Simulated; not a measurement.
# Ce4Si4Os4, PBE: a self-consistent calculation at fixed positions

Program: an electronic-structure code (development build), plane waves with its own PAW datasets. The cell is strained, with displaced atoms. It was generated, and needn't be a real material.

## Input

Lengths are in Å, energies in eV and positions fractional. Keys for the starting density, mixing and convergence are left out.

```yaml
crystal:
  lattice:
    - [4.20359, -0.012925, -6.967478]
    - [-0.015307, 4.13859, -0.001427]
    - [4.296582, -0.01769, 7.023183]
  atoms:
    - { symbol: Ce, position: [0.296092, 0.278446, 0.983978] }
    - { symbol: Ce, position: [0.819673, 0.16675, 0.456895] }
    - { symbol: Ce, position: [0.206809, 0.731021, 0.576545] }
    - { symbol: Ce, position: [0.717463, 0.791569, 0.052728] }
    - { symbol: Si, position: [0.0002, 0.250118, 0.153489] }
    - { symbol: Si, position: [0.566759, 0.238778, 0.718725] }
    - { symbol: Si, position: [0.464996, 0.758995, 0.311107] }
    - { symbol: Si, position: [0.926406, 0.754334, 0.754431] }
    - { symbol: Os, position: [0.364091, 0.221813, 0.337646] }
    - { symbol: Os, position: [0.89027, 0.261189, 0.866209] }
    - { symbol: Os, position: [0.176026, 0.755944, 0.147177] }
    - { symbol: Os, position: [0.606306, 0.807553, 0.617803] }
kpoints:
  mp_grid: { grid: [3, 4, 3], shift: [0.0, 0.0, 0.0] }
magnetization:
  spin_polarized: false
scf:
  occupations: { method: fermi_dirac }
  lower_state_search: "off"
hamiltonian:
  pseudopotentials: { kind: paw }
  xc: pbe
basis:
  ecutwfc: 420
```

## Result

- Free energy: -74384.6586 eV per cell, -6198.7216 eV per atom (its zero depends on the PAW datasets)
- Energy extrapolated to zero smearing: -74384.2375 eV per cell
- Valence electrons: 128
- k-points at the start of the run: 19
- Spin: not polarised

Electrons near each atom are the smooth valence density's integral over a sphere (radii in Å: Ce 1.40, Si 1.40, Os 1.40). The spheres may overlap, only waves up to 11 Å⁻¹ are summed, and the values aren't ionic charges.

| Atom | Electrons |
|---|---|
| Ce 1 | 9.54 |
| Ce 2 | 9.42 |
| Ce 3 | 9.32 |
| Ce 4 | 9.38 |
| Si 5 | 4.17 |
| Si 6 | 4.31 |
| Si 7 | 4.99 |
| Si 8 | 4.05 |
| Os 9 | 15.34 |
| Os 10 | 15.44 |
| Os 11 | 15.33 |
| Os 12 | 15.47 |

Long-wave Fourier components of the smooth valence density, as its integral over the cell times exp(-iG·r), in electrons:

| h k l | d, Å | Re | Im |
|---|---|---|---|
| 0 0 1 | 7.307 | 1.12 | -2.92 |
| 1 0 0 | 7.222 | -1.16 | -3.94 |
| 1 0 -1 | 6.995 | 41.9 | -7.29 |
| 1 0 1 | 4.250 | -6.42 | 1.02 |
| 0 1 0 | 4.138 | 9.52 | 0.17 |
| 1 0 -2 | 4.111 | 6.47 | 1.63 |
| 2 0 -1 | 4.066 | -10.0 | -5.99 |
| 0 0 2 | 3.653 | 6.11 | -6.25 |
| 0 1 -1 | 3.611 | -5.36 | -3.10 |
| 2 0 0 | 3.611 | -17.5 | 5.51 |
| 1 -1 0 | 3.600 | -5.38 | 11.0 |
| 0 1 1 | 3.591 | -6.75 | -6.16 |
| 1 1 0 | 3.582 | -2.15 | 1.26 |
| 1 1 -1 | 3.563 | -11.4 | -2.48 |

This state isn't known to be the ground state.
